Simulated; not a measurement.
# K2OsCl6, a composed functional: a self-consistent calculation at fixed positions

Program: an electronic-structure code (development build), plane waves with its own PAW datasets. The cell is a slab in vacuum. It was generated, and needn't be a real material.

## Input

Lengths are in Å, energies in eV and positions fractional. Keys for the starting density, mixing and convergence are left out.

```yaml
crystal:
  lattice:
    - [6.896563, 0.0, 0.0]
    - [-3.444927, -5.928227, 0.0]
    - [0.0, 0.0, 21.27580221]
  atoms:
    - { symbol: K, position: [0.953096, 0.045308, 0.5340666] }
    - { symbol: K, position: [0.298387, 0.714396, 0.40333383] }
    - { symbol: Os, position: [0.282172, 0.716835, 0.6004851] }
    - { symbol: Cl, position: [0.28396, 0.203585, 0.3995149] }
    - { symbol: Cl, position: [0.801721, 0.712701, 0.40062657] }
    - { symbol: Cl, position: [0.955864, 0.544606, 0.53720984] }
    - { symbol: Cl, position: [0.445231, 0.02607, 0.53883539] }
    - { symbol: Cl, position: [0.79787, 0.203018, 0.40169704] }
    - { symbol: Cl, position: [0.451278, 0.55017, 0.53419694] }
kpoints:
  mp_grid: { grid: [3, 3, 1], shift: [0.0, 0.0, 0.0] }
magnetization:
  spin_polarized: false
scf:
  occupations: { method: fermi_dirac }
  lower_state_search: "off"
hamiltonian:
  pseudopotentials: { kind: paw }
  xc: { exchange: r2scan, correlation: pbe }
efield:
  axis: 3
  dipole_correction: true
basis:
  ecutwfc: 500
```

## Result

- Free energy: -20986.1292 eV per cell, -2331.7921 eV per atom (its zero depends on the PAW datasets)
- Energy extrapolated to zero smearing: -20985.9918 eV per cell
- Valence electrons: 76
- k-points at the start of the run: 5
- Spin: not polarised

Electrons near each atom are the smooth valence density's integral over a sphere (radii in Å: K 1.40, Os 1.40, Cl 1.28). The spheres may overlap, only waves up to 11 Å⁻¹ are summed, and the values aren't ionic charges.

| Atom | Electrons |
|---|---|
| K 1 | 7.79 |
| K 2 | 7.79 |
| Os 3 | 14.58 |
| Cl 4 | 6.02 |
| Cl 5 | 6.02 |
| Cl 6 | 6.20 |
| Cl 7 | 6.27 |
| Cl 8 | 6.03 |
| Cl 9 | 6.17 |

Long-wave Fourier components of the smooth valence density, as the integral over the cell of the density times exp(-iG·r), in electrons:

| h k l | d, Å | Re | Im |
|---|---|---|---|
| 0 0 1 | 21.276 | -65.7 | -1.42 |
| 0 0 2 | 10.638 | 39.4 | 0.25 |
| 0 0 3 | 7.092 | -8.72 | 4.52 |
| 1 0 0 | 5.963 | -1.06 | -14.7 |
| 1 -1 0 | 5.960 | -12.6 | 7.78 |
| 0 1 0 | 5.928 | -0.88 | 15.2 |
| 1 0 1 | 5.742 | 7.56 | 10.2 |
| 1 0 -1 | 5.742 | -6.42 | 13.4 |
| 1 -1 1 | 5.739 | 7.21 | -13.6 |
| 1 -1 -1 | 5.739 | 12.8 | 0.36 |
| 0 1 1 | 5.711 | -6.63 | -13.9 |
| 0 1 -1 | 5.711 | 7.53 | -10.7 |
| 0 0 4 | 5.319 | -14.7 | -11.6 |
| 1 0 2 | 5.202 | -10.1 | -2.17 |

This state isn't known to be the ground state.
